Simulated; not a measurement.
# Br8Pa2, PBE: a self-consistent calculation at fixed positions

Program: an electronic-structure code (development build), plane waves with its own PAW datasets. The cell is strained, with displaced atoms. It was generated, and needn't be a real material.

## Input

Lengths are in Å, energies in eV and positions fractional. Keys for the starting density, mixing and convergence are left out.

```yaml
crystal:
  lattice:
    - [-4.424385, 4.404387, 3.977207]
    - [4.411055, -4.393894, 3.950789]
    - [4.425028, 4.394537, -3.965571]
  atoms:
    - { symbol: Br, position: [0.356237, 0.797791, 0.562957] }
    - { symbol: Br, position: [0.785785, 0.73666, 0.430567] }
    - { symbol: Br, position: [0.746961, 0.813531, 0.947756] }
    - { symbol: Br, position: [0.80994, 0.361685, 0.055578] }
    - { symbol: Br, position: [0.641901, 0.196543, 0.448142] }
    - { symbol: Br, position: [0.191392, 0.634966, 0.944555] }
    - { symbol: Br, position: [0.254835, 0.201004, 0.052737] }
    - { symbol: Br, position: [0.198051, 0.250935, 0.55242] }
    - { symbol: Pa, position: [0.13111, 0.879136, 0.265758] }
    - { symbol: Pa, position: [0.866879, 0.121383, 0.742717] }
kpoints:
  mp_grid: { grid: [3, 3, 3], shift: [0.5, 0.0, 0.0] }
magnetization:
  spin_polarized: false
scf:
  occupations: { method: fermi_dirac }
  lower_state_search: "off"
hamiltonian:
  pseudopotentials: { kind: paw }
  xc: pbe
basis:
  ecutwfc: 420
```

## Result

- Free energy: -49575.0309 eV per cell, -4957.5031 eV per atom (its zero depends on the PAW datasets)
- Energy extrapolated to zero smearing: -49574.7345 eV per cell
- Valence electrons: 82
- k-points at the start of the run: 14
- Spin: not polarised

Electrons near each atom are the smooth valence density's integral over a sphere (radii in Å: Br 1.40, Pa 1.40). The spheres may overlap, only waves up to 11 Å⁻¹ are summed, and the values aren't ionic charges.

| Atom | Electrons |
|---|---|
| Br 1 | 6.15 |
| Br 2 | 6.13 |
| Br 3 | 6.12 |
| Br 4 | 6.15 |
| Br 5 | 6.17 |
| Br 6 | 6.13 |
| Br 7 | 6.12 |
| Br 8 | 6.16 |
| Pa 9 | 9.69 |
| Pa 10 | 9.70 |

Long-wave Fourier components of the smooth valence density, as its integral over the cell times exp(-iG·r), in electrons:

| h k l | d, Å | Re | Im |
|---|---|---|---|
| 0 0 1 | 6.235 | -1.05 | -0.17 |
| 1 -1 0 | 6.234 | -0.40 | 0.84 |
| 1 0 -1 | 5.911 | 13.3 | 0.56 |
| 1 0 0 | 5.898 | 12.7 | 0.18 |
| 0 1 0 | 5.891 | 13.3 | -0.22 |
| 0 1 -1 | 5.882 | -14.2 | -0.65 |
| 1 -1 -1 | 4.418 | 19.4 | 1.58 |
| 1 -1 1 | 4.399 | -19.5 | -0.23 |
| 1 1 -1 | 3.964 | -0.37 | 0.23 |
| 2 -1 -1 | 3.540 | -0.38 | 0.14 |
| 1 0 -2 | 3.537 | -0.61 | -0.93 |
| 2 -1 0 | 3.532 | -1.74 | -0.01 |
| 0 1 1 | 3.532 | -0.28 | 0.04 |
| 1 0 1 | 3.529 | -0.05 | 0.07 |

This state isn't known to be the ground state.
